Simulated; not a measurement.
# Sn3Y, r2SCAN: a self-consistent calculation at fixed positions

Program: an electronic-structure code (development build), plane waves with its own PAW datasets. The cell matches entry 4343790 of the Crystallography Open Database, at 0.976 times its volume per atom.

## Input

Lengths are in Å, energies in eV and positions fractional. Keys for the starting density, mixing and convergence are left out.

```yaml
crystal:
  lattice:
    - [4.627638, 0.0, 0.0]
    - [0.0, 4.627638, 0.0]
    - [0.0, 0.0, 4.627638]
  atoms:
    - { symbol: Sn, position: [0.0, 0.5, 0.5] }
    - { symbol: Sn, position: [0.5, 0.0, 0.5] }
    - { symbol: Sn, position: [0.5, 0.5, 0.0] }
    - { symbol: "Y", position: [0.0, 0.0, 0.0] }
kpoints:
  mp_grid: { grid: [4, 4, 4], shift: [0.5, 0.5, 0.5] }
magnetization:
  spin_polarized: false
scf:
  occupations: { method: gaussian, width: 0.0428 }
  lower_state_search: "off"
hamiltonian:
  pseudopotentials: { kind: paw }
  xc: r2scan
basis:
  ecutwfc: 500
```

## Result

- Free energy: -21977.2068 eV per cell, -5494.3017 eV per atom (its zero depends on the PAW datasets)
- Energy extrapolated to zero smearing: -21977.2063 eV per cell
- Valence electrons: 53
- k-points at the start of the run: 4
- Spin: not polarised

Electrons near each atom are the smooth valence density's integral over a sphere (radii in Å: Sn 1.40, Y 1.40). The spheres may overlap, only waves up to 11 Å⁻¹ are summed, and the values aren't ionic charges.

| Atom | Electrons |
|---|---|
| Sn 1 | 12.28 |
| Sn 2 | 12.28 |
| Sn 3 | 12.28 |
| Y 4 | 8.86 |

Long-wave Fourier components of the smooth valence density, as its integral over the cell times exp(-iG·r), in electrons:

| h k l | d, Å | Re | Im |
|---|---|---|---|
| 0 0 1 | 4.628 | -3.18 | 0.00 |
| 0 1 0 | 4.628 | -3.18 | 0.00 |
| 1 0 0 | 4.628 | -3.18 | 0.00 |
| 0 1 1 | 3.272 | -3.13 | 0.00 |
| 0 1 -1 | 3.272 | -3.13 | 0.00 |
| 1 0 1 | 3.272 | -3.13 | 0.00 |
| 1 0 -1 | 3.272 | -3.13 | 0.00 |
| 1 1 0 | 3.272 | -3.13 | 0.00 |
| 1 -1 0 | 3.272 | -3.13 | 0.00 |
| 1 1 1 | 2.672 | 26.4 | 0.00 |
| 1 1 -1 | 2.672 | 26.4 | 0.00 |
| 1 -1 1 | 2.672 | 26.4 | 0.00 |
| 1 -1 -1 | 2.672 | 26.4 | 0.00 |
| 0 0 2 | 2.314 | 22.3 | 0.00 |

This state isn't known to be the ground state.
